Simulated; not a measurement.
# CdCrF6, PBE +U: a self-consistent calculation at fixed positions

Program: an electronic-structure code (development build), plane waves with its own PAW datasets. The cell is strained, with displaced atoms. It was generated, and needn't be a real material.

## Input

Lengths are in Å, energies in eV and positions fractional. Keys for the starting density, mixing and convergence are left out.

```yaml
crystal:
  lattice:
    - [2.400955, 4.363228, 0.199893]
    - [-2.561381, 4.45585, 0.118754]
    - [0.127538, -2.771768, 4.627506]
  atoms:
    - { symbol: Cd, position: [0.502715, 0.500173, 0.523307] }
    - { symbol: Cr, position: [0.992896, 0.990547, 0.978722] }
    - { symbol: F, position: [0.219403, 0.607075, 0.78707] }
    - { symbol: F, position: [0.926549, 0.228705, 0.790042] }
    - { symbol: F, position: [0.607974, 0.929511, 0.784186] }
    - { symbol: F, position: [0.793373, 0.330409, 0.20941] }
    - { symbol: F, position: [0.069694, 0.781383, 0.255907] }
    - { symbol: F, position: [0.366266, 0.080946, 0.22628] }
kpoints:
  mp_grid: { grid: [4, 4, 4], shift: [0.5, 0.0, 0.0] }
magnetization:
  spin_polarized: true
scf:
  occupations: { method: fermi_dirac }
hamiltonian:
  pseudopotentials: { kind: paw }
  xc: pbe
  hubbard:
    projectors: all-electron-ortho-atomic
    sites: [{ species: Cr, l: d, u: 7.65, j: 0.81 }]
basis:
  ecutwfc: 420
```

## Result

- Free energy: -16478.6911 eV per cell, -2059.8364 eV per atom (its zero depends on the PAW datasets)
- Energy extrapolated to zero smearing: -16478.6910 eV per cell
- Valence electrons: 76
- k-points at the start of the run: 32
- Spin: collinear
- Total spin moment of the cell: about 2.0 μB

Electrons near each atom are the smooth valence density's integral over a sphere (radii in Å: Cd 1.40, Cr 1.40, F 0.96). The spheres may overlap, only waves up to 11 Å⁻¹ are summed, and the values aren't ionic charges. The spin moments are the program's own, from other spheres that don't overlap.

| Atom | Electrons | Spin moment, μB |
|---|---|---|
| Cd 1 | 18.64 | 0.00 |
| Cr 2 | 15.30 | 1.54 |
| F 3 | 6.78 | -0.01 |
| F 4 | 6.77 | -0.01 |
| F 5 | 6.71 | 0.00 |
| F 6 | 6.79 | -0.01 |
| F 7 | 6.69 | -0.02 |
| F 8 | 6.70 | 0.00 |

Eigenvalues of the Hubbard occupation matrices (spin up; spin down):

- Cr 2 3d: 0.26 0.31 0.36 0.97 0.97; 0.09 0.11 0.18 0.28 0.31

Long-wave Fourier components of the smooth valence density, as its integral over the cell times exp(-iG·r), in electrons:

| h k l | d, Å | Re | Im |
|---|---|---|---|
| 0 0 1 | 4.723 | 1.53 | 3.53 |
| 0 1 0 | 4.202 | 0.17 | -1.30 |
| 1 0 0 | 4.144 | -0.15 | -0.02 |
| 1 1 -1 | 4.117 | -1.71 | -1.71 |
| 1 1 0 | 3.864 | 27.9 | 1.24 |
| 0 1 -1 | 3.723 | 27.7 | 1.44 |
| 1 0 -1 | 3.545 | 26.6 | 3.32 |
| 1 0 1 | 2.811 | 19.7 | -0.82 |
| 0 1 1 | 2.765 | 19.1 | -3.81 |
| 1 1 -2 | 2.666 | 21.5 | 0.91 |
| 1 2 -1 | 2.568 | 5.93 | -0.13 |
| 2 1 -1 | 2.482 | 7.02 | -0.44 |
| 1 -1 0 | 2.479 | 5.34 | 1.27 |
| 1 1 1 | 2.465 | -5.93 | 1.34 |

This state isn't known to be the ground state.
